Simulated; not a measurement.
# InPd2Er, PBE: a self-consistent calculation at fixed positions

Program: an electronic-structure code (development build), plane waves with its own PAW datasets. The cell matches entry 1524286 of the Crystallography Open Database, at 0.972 times its volume per atom.

## Input

Lengths are in Å, energies in eV and positions fractional. Keys for the starting density, mixing and convergence are left out.

```yaml
crystal:
  lattice:
    - [0.0, 3.30885736, 3.30885736]
    - [3.30885736, 0.0, 3.30885736]
    - [3.30885736, 3.30885736, 0.0]
  atoms:
    - { symbol: In, position: [0.0, 0.0, 0.0] }
    - { symbol: Pd, position: [0.25, 0.25, 0.25] }
    - { symbol: Pd, position: [0.75, 0.75, 0.75] }
    - { symbol: Er, position: [0.5, 0.5, 0.5] }
kpoints:
  mp_grid: { grid: [5, 5, 5], shift: [0.0, 0.0, 0.0] }
magnetization:
  spin_polarized: true
scf:
  occupations: { method: fermi_dirac }
hamiltonian:
  pseudopotentials: { kind: paw }
  xc: pbe
basis:
  ecutwfc: 420
```

## Result

- Free energy: -31633.6961 eV per cell, -7908.4240 eV per atom (its zero depends on the PAW datasets)
- Energy extrapolated to zero smearing: -31633.6100 eV per cell
- Valence electrons: 71
- k-points at the start of the run: 63 (the crystal's symmetry wasn't imposed)
- Spin: collinear
- Total spin moment of the cell: about 2.7 μB

Electrons near each atom are the smooth valence density's integral over a sphere (radii in Å: In 1.40, Pd 1.40, Er 1.40). The spheres may overlap, only waves up to 11 Å⁻¹ are summed, and the values aren't ionic charges. The spin moments are the program's own, from other spheres that don't overlap.

| Atom | Electrons | Spin moment, μB |
|---|---|---|
| In 1 | 11.62 | 0.00 |
| Pd 2 | 17.38 | 0.01 |
| Pd 3 | 17.38 | 0.01 |
| Er 4 | 20.11 | 2.63 |

Long-wave Fourier components of the smooth valence density, as its integral over the cell times exp(-iG·r), in electrons:

| h k l | d, Å | Re | Im |
|---|---|---|---|
| 0 0 1 | 3.821 | -7.51 | 0.00 |
| 0 1 0 | 3.821 | -7.51 | 0.00 |
| 1 0 0 | 3.821 | -7.51 | 0.00 |
| 1 1 1 | 3.821 | -7.51 | 0.00 |
| 0 1 1 | 3.309 | -1.53 | 0.00 |
| 1 0 1 | 3.309 | -1.53 | 0.00 |
| 1 1 0 | 3.309 | -1.53 | 0.00 |
| 0 1 -1 | 2.340 | 36.0 | 0.00 |
| 1 0 -1 | 2.340 | 36.0 | 0.00 |
| 1 1 2 | 2.340 | 36.0 | 0.00 |
| 1 -1 0 | 2.340 | 36.0 | 0.00 |
| 1 2 1 | 2.340 | 36.0 | 0.00 |
| 2 1 1 | 2.340 | 36.0 | 0.00 |
| 1 1 -1 | 1.995 | -5.44 | 0.00 |

This state isn't known to be the ground state. An open f shell has many self-consistent states, and a run often ends in a higher one.
